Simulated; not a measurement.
# OSr3Pd2, a composed functional: a self-consistent calculation at fixed positions

Program: an electronic-structure code (development build), plane waves with its own PAW datasets. The system is an isolated atom, molecule or cluster in a periodic box.

## Input

Lengths are in Å, energies in eV and positions fractional. Keys for the starting density, mixing and convergence are left out.

```yaml
crystal:
  lattice:
    - [16.172374, 0.0, 0.0]
    - [0.0, 16.172374, 0.0]
    - [0.0, 0.0, 16.172374]
  atoms:
    - { symbol: O, position: [0.5, 0.5, 0.5] }
    - { symbol: Sr, position: [0.615966532, 0.5, 0.598738189] }
    - { symbol: Pd, position: [0.5, 0.615966532, 0.671049349] }
    - { symbol: Sr, position: [0.384033468, 0.5, 0.598738189] }
    - { symbol: Pd, position: [0.5, 0.384033468, 0.671049349] }
    - { symbol: Sr, position: [0.384033468, 0.268066936, 0.598738189] }
kpoints:
  mp_grid: { grid: [1, 1, 1], shift: [0.0, 0.0, 0.0] }
magnetization:
  spin_polarized: false
scf:
  occupations: { method: gaussian, width: 0.0183 }
  lower_state_search: "off"
hamiltonian:
  pseudopotentials: { kind: paw }
  xc: { exchange: b88, correlation: pbe }
basis:
  ecutwfc: 420
```

## Result

- Free energy: -25217.6726 eV per cell, -4202.9454 eV per atom (its zero depends on the PAW datasets)
- Energy extrapolated to zero smearing: -25217.6726 eV per cell
- Valence electrons: 72
- k-points at the start of the run: 1
- Spin: not polarised

Electrons near each atom are the smooth valence density's integral over a sphere (radii in Å: O 0.95, Sr 1.40, Pd 1.40). The spheres may overlap, only waves up to 11 Å⁻¹ are summed, and the values aren't ionic charges.

| Atom | Electrons |
|---|---|
| O 1 | 5.43 |
| Sr 2 | 8.08 |
| Pd 3 | 17.11 |
| Sr 4 | 8.10 |
| Pd 5 | 17.17 |
| Sr 6 | 7.96 |

Long-wave Fourier components of the smooth valence density, as its integral over the cell times exp(-iG·r), in electrons:

| h k l | d, Å | Re | Im |
|---|---|---|---|
| 0 0 1 | 16.172 | -46.2 | 47.9 |
| 0 1 0 | 16.172 | -52.8 | -9.40 |
| 1 0 0 | 16.172 | -63.4 | -6.35 |
| 0 1 1 | 11.436 | 39.6 | -26.8 |
| 0 1 -1 | 11.436 | 29.0 | 41.6 |
| 1 0 1 | 11.436 | 43.2 | -37.9 |
| 1 0 -1 | 11.436 | 36.1 | 47.9 |
| 1 1 0 | 11.436 | 41.0 | 7.45 |
| 1 -1 0 | 11.436 | 53.2 | -5.94 |
| 1 1 1 | 9.337 | -29.4 | 21.5 |
| 1 1 -1 | 9.337 | -20.9 | -33.3 |
| 1 -1 1 | 9.337 | -31.3 | 39.0 |
| 1 -1 -1 | 9.337 | -38.0 | -29.6 |
| 0 0 2 | 8.086 | -4.40 | -52.5 |

This state isn't known to be the ground state.
